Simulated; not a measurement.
# Re4Si4, HSE06: a self-consistent calculation at fixed positions

Program: an electronic-structure code (development build), plane waves with its own PAW datasets. The cell matches entry 4124670 of the Crystallography Open Database, at 1.046 times its volume per atom.

## Input

Lengths are in Å, energies in eV and positions fractional. Keys for the starting density, mixing and convergence are left out.

```yaml
crystal:
  lattice:
    - [4.84778, 0.0, 0.0]
    - [0.0, 4.84778, 0.0]
    - [0.0, 0.0, 4.84778]
  atoms:
    - { symbol: Re, position: [0.14, 0.14, 0.14] }
    - { symbol: Re, position: [0.36, 0.86, 0.64] }
    - { symbol: Re, position: [0.64, 0.36, 0.86] }
    - { symbol: Re, position: [0.86, 0.64, 0.36] }
    - { symbol: Si, position: [0.84, 0.84, 0.84] }
    - { symbol: Si, position: [0.66, 0.16, 0.34] }
    - { symbol: Si, position: [0.34, 0.66, 0.16] }
    - { symbol: Si, position: [0.16, 0.34, 0.66] }
kpoints:
  mp_grid: { grid: [2, 2, 2], shift: [0, 0, 0] }
magnetization:
  spin_polarized: false
scf:
  occupations: { method: fermi_dirac }
hamiltonian:
  pseudopotentials: { kind: paw }
  xc: hse06
basis:
  ecutwfc: 420
```

## Result

The hybrid ran on the mesh above. Its free energy and density were then corrected to a 4×4×4 mesh, by adding the change that a PBE run showed between the two meshes.

- Free energy: -46024.1614 eV per cell, -5753.0202 eV per atom (its zero depends on the PAW datasets)
- Valence electrons: 76
- k-points at the start of the run: 4
- Spin: not polarised

Electrons near each atom are the smooth valence density's integral over a sphere (radii in Å: Re 1.40, Si 1.40). The spheres may overlap, only waves up to 11 Å⁻¹ are summed, and the values aren't ionic charges.

| Atom | Electrons |
|---|---|
| Re 1 | 13.85 |
| Re 2 | 13.85 |
| Re 3 | 13.85 |
| Re 4 | 13.85 |
| Si 5 | 3.84 |
| Si 6 | 3.84 |
| Si 7 | 3.84 |
| Si 8 | 3.84 |

Long-wave Fourier components of the smooth valence density, as its integral over the cell times exp(-iG·r), in electrons:

| h k l | d, Å | Re | Im |
|---|---|---|---|
| 0 1 1 | 3.428 | 0.00 | -15.8 |
| 0 1 -1 | 3.428 | 0.00 | -15.8 |
| 1 0 1 | 3.428 | 0.00 | -15.8 |
| 1 0 -1 | 3.428 | 0.00 | 15.8 |
| 1 1 0 | 3.428 | 0.00 | -15.8 |
| 1 -1 0 | 3.428 | 0.00 | -15.8 |
| 1 1 1 | 2.799 | 8.41 | 11.8 |
| 1 1 -1 | 2.799 | 8.41 | -11.8 |
| 1 -1 1 | 2.799 | 8.41 | -11.8 |
| 1 -1 -1 | 2.799 | 8.41 | 11.8 |
| 0 0 2 | 2.424 | -5.36 | 0.00 |
| 0 2 0 | 2.424 | -5.36 | 0.00 |
| 2 0 0 | 2.424 | -5.36 | 0.00 |
| 0 1 2 | 2.168 | 0.00 | -12.7 |

This state isn't known to be the ground state.
